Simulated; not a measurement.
# OPr2Cs4, r2SCAN: a self-consistent calculation at fixed positions

Program: an electronic-structure code (development build), plane waves with its own PAW datasets. The system is an isolated atom, molecule or cluster in a periodic box.

## Input

Lengths are in Å, energies in eV and positions fractional. Keys for the starting density, mixing and convergence are left out.

```yaml
crystal:
  lattice:
    - [14.797082, 0.0, 0.0]
    - [0.0, 11.220899, 0.0]
    - [0.0, 0.0, 13.99915]
  atoms:
    - { symbol: O, position: [0.403097367, 0.481575006, 0.474901021] }
    - { symbol: Pr, position: [0.412578202, 0.449249236, 0.647986026], spin: 2 }
    - { symbol: Cs, position: [0.563784072, 0.637496698, 0.510423729] }
    - { symbol: Cs, position: [0.429720981, 0.570532313, 0.290561418] }
    - { symbol: Pr, position: [0.274892919, 0.362789827, 0.42350816], spin: 2 }
    - { symbol: Cs, position: [0.672828355, 0.457704189, 0.709438582] }
    - { symbol: Cs, position: [0.725107081, 0.362503302, 0.456658445] }
kpoints:
  mp_grid: { grid: [1, 1, 1], shift: [0.0, 0.0, 0.0] }
magnetization:
  spin_polarized: true
scf:
  occupations: { method: fermi_dirac, width: 0.0279 }
hamiltonian:
  pseudopotentials: { kind: paw }
  xc: r2scan
basis:
  ecutwfc: 500
```

## Result

- Free energy: -37205.9598 eV per cell, -5315.1371 eV per atom (its zero depends on the PAW datasets)
- Energy extrapolated to zero smearing: -37205.9554 eV per cell
- Valence electrons: 68
- k-points at the start of the run: 1
- Spin: collinear
- Total spin moment of the cell: about 8.0 μB

Electrons near each atom are the smooth valence density's integral over a sphere (radii in Å: O 0.95, Pr 1.40, Cs 1.40). The spheres may overlap, only waves up to 11 Å⁻¹ are summed, and the values aren't ionic charges. The spin moments are the program's own, from other spheres that don't overlap.

| Atom | Electrons | Spin moment, μB |
|---|---|---|
| O 1 | 5.58 | -0.06 |
| Pr 2 | 10.51 | 2.64 |
| Cs 3 | 6.69 | 0.05 |
| Cs 4 | 6.69 | 0.02 |
| Pr 5 | 10.47 | 2.59 |
| Cs 6 | 6.68 | 0.08 |
| Cs 7 | 6.66 | 0.02 |

Long-wave Fourier components of the smooth valence density, as its integral over the cell times exp(-iG·r), in electrons:

| h k l | d, Å | Re | Im |
|---|---|---|---|
| 1 0 0 | 14.797 | -38.2 | -6.73 |
| 0 0 1 | 13.999 | -45.2 | 1.59 |
| 0 1 0 | 11.221 | -51.0 | -12.3 |
| 1 0 1 | 10.169 | 14.7 | 2.57 |
| 1 0 -1 | 10.169 | 33.0 | 9.28 |
| 1 1 0 | 8.941 | 26.0 | 4.81 |
| 1 -1 0 | 8.941 | 35.1 | 7.28 |
| 0 1 1 | 8.755 | 34.4 | 6.25 |
| 0 1 -1 | 8.755 | 30.7 | 13.7 |
| 1 1 1 | 7.535 | -11.1 | 0.09 |
| 1 1 -1 | 7.535 | -16.0 | -9.35 |
| 1 -1 1 | 7.535 | -12.1 | -4.62 |
| 1 -1 -1 | 7.535 | -35.1 | -8.89 |
| 2 0 0 | 7.399 | -4.48 | 10.7 |

This state isn't known to be the ground state.
